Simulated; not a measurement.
# In4Hg4, a composed functional: a self-consistent calculation at fixed positions

Program: an electronic-structure code (development build), plane waves with its own PAW datasets. The cell is strained, with displaced atoms. It was generated, and needn't be a real material.

## Input

Lengths are in Å, energies in eV and positions fractional. Keys for the starting density, mixing and convergence are left out.

```yaml
crystal:
  lattice:
    - [1.831305, 5.281274, -4.370632]
    - [-5.535567, 1.1487, 4.463461]
    - [1.822051, 1.11931, 4.441845]
  atoms:
    - { symbol: In, position: [0.234916, 0.239947, 0.539366] }
    - { symbol: In, position: [0.769749, 0.762147, 0.523214] }
    - { symbol: In, position: [0.71198, 0.189015, 0.038392] }
    - { symbol: In, position: [0.253079, 0.702041, 0.032976] }
    - { symbol: Hg, position: [0.000679, 0.049034, 0.980848] }
    - { symbol: Hg, position: [0.544985, 0.49232, 0.040803] }
    - { symbol: Hg, position: [0.559331, 0.053723, 0.543352] }
    - { symbol: Hg, position: [0.011447, 0.509743, 0.536144] }
kpoints:
  mp_grid: { grid: [3, 3, 4], shift: [0.5, 0.0, 0.5] }
magnetization:
  spin_polarized: false
scf:
  occupations: { method: fermi_dirac }
  lower_state_search: "off"
hamiltonian:
  pseudopotentials: { kind: paw }
  xc:
    exchange: { pbe: { weight: 1.0, kappa: 0.723, mu: 0.2368 } }
    correlation: pbesol
basis:
  ecutwfc: 420
```

## Result

- Free energy: -77891.4872 eV per cell, -9736.4359 eV per atom (its zero depends on the PAW datasets)
- Energy extrapolated to zero smearing: -77891.4326 eV per cell
- Valence electrons: 132
- k-points at the start of the run: 18
- Spin: not polarised

Electrons near each atom are the smooth valence density's integral over a sphere (radii in Å: In 1.40, Hg 1.40). The spheres may overlap, only waves up to 11 Å⁻¹ are summed, and the values aren't ionic charges.

| Atom | Electrons |
|---|---|
| In 1 | 11.41 |
| In 2 | 11.37 |
| In 3 | 11.54 |
| In 4 | 11.35 |
| Hg 5 | 18.64 |
| Hg 6 | 18.58 |
| Hg 7 | 18.66 |
| Hg 8 | 18.60 |

Long-wave Fourier components of the smooth valence density, as its integral over the cell times exp(-iG·r), in electrons:

| h k l | d, Å | Re | Im |
|---|---|---|---|
| 0 1 0 | 6.251 | 0.63 | -10.7 |
| 1 0 0 | 6.199 | 1.44 | 9.67 |
| 1 -1 0 | 5.721 | -1.06 | 5.15 |
| 0 0 1 | 4.614 | 0.29 | 5.28 |
| 1 -1 -1 | 4.432 | 23.8 | 5.35 |
| 0 1 1 | 4.147 | 2.30 | 4.85 |
| 1 0 -1 | 4.056 | -5.52 | -6.78 |
| 1 1 0 | 3.709 | 0.82 | 11.6 |
| 1 0 1 | 3.426 | -3.14 | 4.90 |
| 1 -2 0 | 3.405 | 0.24 | 9.18 |
| 0 1 -1 | 3.391 | -1.90 | -6.52 |
| 2 -1 0 | 3.379 | 6.82 | 7.11 |
| 1 -2 -1 | 3.293 | -1.83 | 11.3 |
| 2 -1 -1 | 3.232 | 1.18 | 10.5 |

This state isn't known to be the ground state.
